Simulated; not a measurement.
# Ta4Te3AuSe4Ga, a composed functional: a self-consistent calculation at fixed positions

Program: an electronic-structure code (development build), plane waves with its own PAW datasets. The cell is a crystal's, with a point defect. It was generated, and needn't be a real material.

## Input

Lengths are in Å, energies in eV and positions fractional. Keys for the starting density, mixing and convergence are left out.

```yaml
crystal:
  lattice:
    - [-0.149649, 5.584966, 5.422243]
    - [5.37945, 0.020226, 5.252367]
    - [5.460684, 5.496324, -0.061008]
  atoms:
    - { symbol: Ta, position: [0.579904, 0.618219, 0.573727] }
    - { symbol: Ta, position: [0.207561, 0.581931, 0.593718] }
    - { symbol: Ta, position: [0.584765, 0.610973, 0.177218] }
    - { symbol: Ta, position: [0.605473, 0.185643, 0.591295] }
    - { symbol: Te, position: [0.845621, 0.837236, 0.87555] }
    - { symbol: Te, position: [0.413719, 0.865992, 0.860604] }
    - { symbol: Te, position: [0.867648, 0.844689, 0.399426] }
    - { symbol: Au, position: [0.867174, 0.410117, 0.86887] }
    - { symbol: Se, position: [0.373097, 0.353107, 0.366135] }
    - { symbol: Se, position: [0.883811, 0.379929, 0.388153] }
    - { symbol: Se, position: [0.381924, 0.370889, 0.880596] }
    - { symbol: Se, position: [0.368854, 0.905752, 0.35421] }
    - { symbol: Ga, position: [0.005067, 0.005458, 0.992652] }
kpoints:
  mp_grid: { grid: [3, 3, 3], shift: [0.5, 0.0, 0.0] }
magnetization:
  spin_polarized: false
scf:
  occupations: { method: methfessel_paxton, width: 0.0144 }
  lower_state_search: "off"
hamiltonian:
  pseudopotentials: { kind: paw }
  xc: { exchange: r2scan, correlation: pbe }
total_charge: 1
basis:
  ecutwfc: 500
```

## Result

- Free energy: -99631.1442 eV per cell, -7663.9342 eV per atom (its zero depends on the PAW datasets)
- Energy extrapolated to zero smearing: -99631.1442 eV per cell
- Valence electrons: 195
- k-points at the start of the run: 14
- Spin: not polarised

Electrons near each atom are the smooth valence density's integral over a sphere (radii in Å: Ta 1.40, Te 1.40, Au 1.40, Se 1.40, Ga 1.40). The spheres may overlap, only waves up to 11 Å⁻¹ are summed, and the values aren't ionic charges.

| Atom | Electrons |
|---|---|
| Ta 1 | 11.25 |
| Ta 2 | 11.05 |
| Ta 3 | 11.12 |
| Ta 4 | 11.06 |
| Te 5 | 14.21 |
| Te 6 | 14.27 |
| Te 7 | 14.22 |
| Au 8 | 17.82 |
| Se 9 | 15.21 |
| Se 10 | 15.15 |
| Se 11 | 15.18 |
| Se 12 | 15.18 |
| Ga 13 | 11.96 |

Long-wave Fourier components of the smooth valence density, as its integral over the cell times exp(-iG·r), in electrons:

| h k l | d, Å | Re | Im |
|---|---|---|---|
| 1 0 0 | 6.466 | -16.2 | 12.6 |
| 0 0 1 | 6.329 | -11.4 | 10.3 |
| 1 1 1 | 6.233 | -9.75 | -14.7 |
| 0 1 0 | 6.200 | -16.9 | 9.91 |
| 1 0 1 | 5.529 | 11.1 | 4.83 |
| 0 1 1 | 5.491 | 14.3 | -2.03 |
| 1 1 0 | 5.363 | 4.19 | -4.19 |
| 1 0 -1 | 3.921 | 16.9 | 0.86 |
| 1 -1 0 | 3.919 | 11.8 | -2.16 |
| 2 1 1 | 3.888 | 20.4 | -3.18 |
| 1 1 2 | 3.873 | 17.6 | -10.6 |
| 0 1 -1 | 3.813 | 10.5 | 5.63 |
| 1 2 1 | 3.758 | 13.2 | -3.58 |
| 2 0 1 | 3.366 | 15.4 | 6.97 |

This state isn't known to be the ground state.
